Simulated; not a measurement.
# Zn12Zr4, r2SCAN: a self-consistent calculation at fixed positions

Program: an electronic-structure code (development build), plane waves with its own PAW datasets. The cell is a known structure type with other elements put in, then strained and with its atoms displaced. It was generated, and needn't be a real material.

## Input

Lengths are in Å, energies in eV and positions fractional. Keys for the starting density, mixing and convergence are left out.

```yaml
crystal:
  lattice:
    - [6.211129, -0.003961, -0.014304]
    - [-0.0026, 4.099867, 0.016882]
    - [-0.021478, 0.038617, 9.295429]
  atoms:
    - { symbol: Zn, position: [0.218505, 0.243086, 0.045512] }
    - { symbol: Zn, position: [0.28713, 0.748935, 0.544739] }
    - { symbol: Zn, position: [0.724215, 0.241823, 0.460508] }
    - { symbol: Zn, position: [0.784304, 0.741472, 0.958054] }
    - { symbol: Zn, position: [0.964813, 0.248744, 0.850532] }
    - { symbol: Zn, position: [0.540763, 0.742739, 0.357687] }
    - { symbol: Zn, position: [0.461572, 0.262475, 0.640036] }
    - { symbol: Zn, position: [0.041316, 0.754744, 0.154335] }
    - { symbol: Zr, position: [0.289803, 0.233262, 0.332342] }
    - { symbol: Zr, position: [0.217483, 0.765849, 0.837756] }
    - { symbol: Zr, position: [0.764091, 0.247743, 0.155876] }
    - { symbol: Zr, position: [0.72788, 0.735673, 0.66674] }
    - { symbol: Zn, position: [0.542929, 0.262294, 0.895153] }
    - { symbol: Zn, position: [0.96994, 0.757407, 0.395837] }
    - { symbol: Zn, position: [0.027388, 0.253649, 0.603037] }
    - { symbol: Zn, position: [0.458304, 0.746609, 0.101955] }
kpoints:
  mp_grid: { grid: [3, 5, 2], shift: [0.5, 0.0, 0.0] }
magnetization:
  spin_polarized: false
scf:
  occupations: { method: fermi_dirac }
  lower_state_search: "off"
hamiltonian:
  pseudopotentials: { kind: paw }
  xc: r2scan
basis:
  ecutwfc: 500
```

## Result

- Free energy: -56691.2102 eV per cell, -3543.2006 eV per atom (its zero depends on the PAW datasets)
- Energy extrapolated to zero smearing: -56691.1286 eV per cell
- Valence electrons: 192
- k-points at the start of the run: 16
- Spin: not polarised

Electrons near each atom are the smooth valence density's integral over a sphere (radii in Å: Zn 1.40, Zr 1.40). The spheres may overlap, only waves up to 11 Å⁻¹ are summed, and the values aren't ionic charges.

| Atom | Electrons |
|---|---|
| Zn 1 | 11.81 |
| Zn 2 | 11.80 |
| Zn 3 | 11.83 |
| Zn 4 | 11.83 |
| Zn 5 | 11.86 |
| Zn 6 | 11.82 |
| Zn 7 | 11.82 |
| Zn 8 | 11.80 |
| Zr 9 | 10.10 |
| Zr 10 | 10.08 |
| Zr 11 | 10.08 |
| Zr 12 | 10.09 |
| Zn 13 | 11.63 |
| Zn 14 | 11.64 |
| Zn 15 | 11.66 |
| Zn 16 | 11.68 |

Long-wave Fourier components of the smooth valence density, as its integral over the cell times exp(-iG·r), in electrons:

| h k l | d, Å | Re | Im |
|---|---|---|---|
| 0 0 1 | 9.295 | -0.32 | 0.12 |
| 1 0 0 | 6.211 | -0.29 | 0.50 |
| 1 0 -1 | 5.175 | 5.12 | -1.63 |
| 1 0 1 | 5.153 | 1.75 | 1.05 |
| 0 0 2 | 4.648 | 18.9 | -1.04 |
| 0 1 0 | 4.100 | -0.21 | 0.01 |
| 0 1 1 | 3.763 | 17.5 | -2.42 |
| 0 1 -1 | 3.740 | -17.7 | 2.07 |
| 1 0 -2 | 3.729 | 8.35 | 0.41 |
| 1 0 2 | 3.713 | -11.7 | 1.99 |
| 1 -1 0 | 3.424 | 0.94 | -3.15 |
| 1 1 0 | 3.420 | 4.00 | -1.33 |
| 1 -1 -1 | 3.222 | 10.1 | -1.52 |
| 1 1 1 | 3.214 | -6.83 | -0.27 |

This state isn't known to be the ground state.
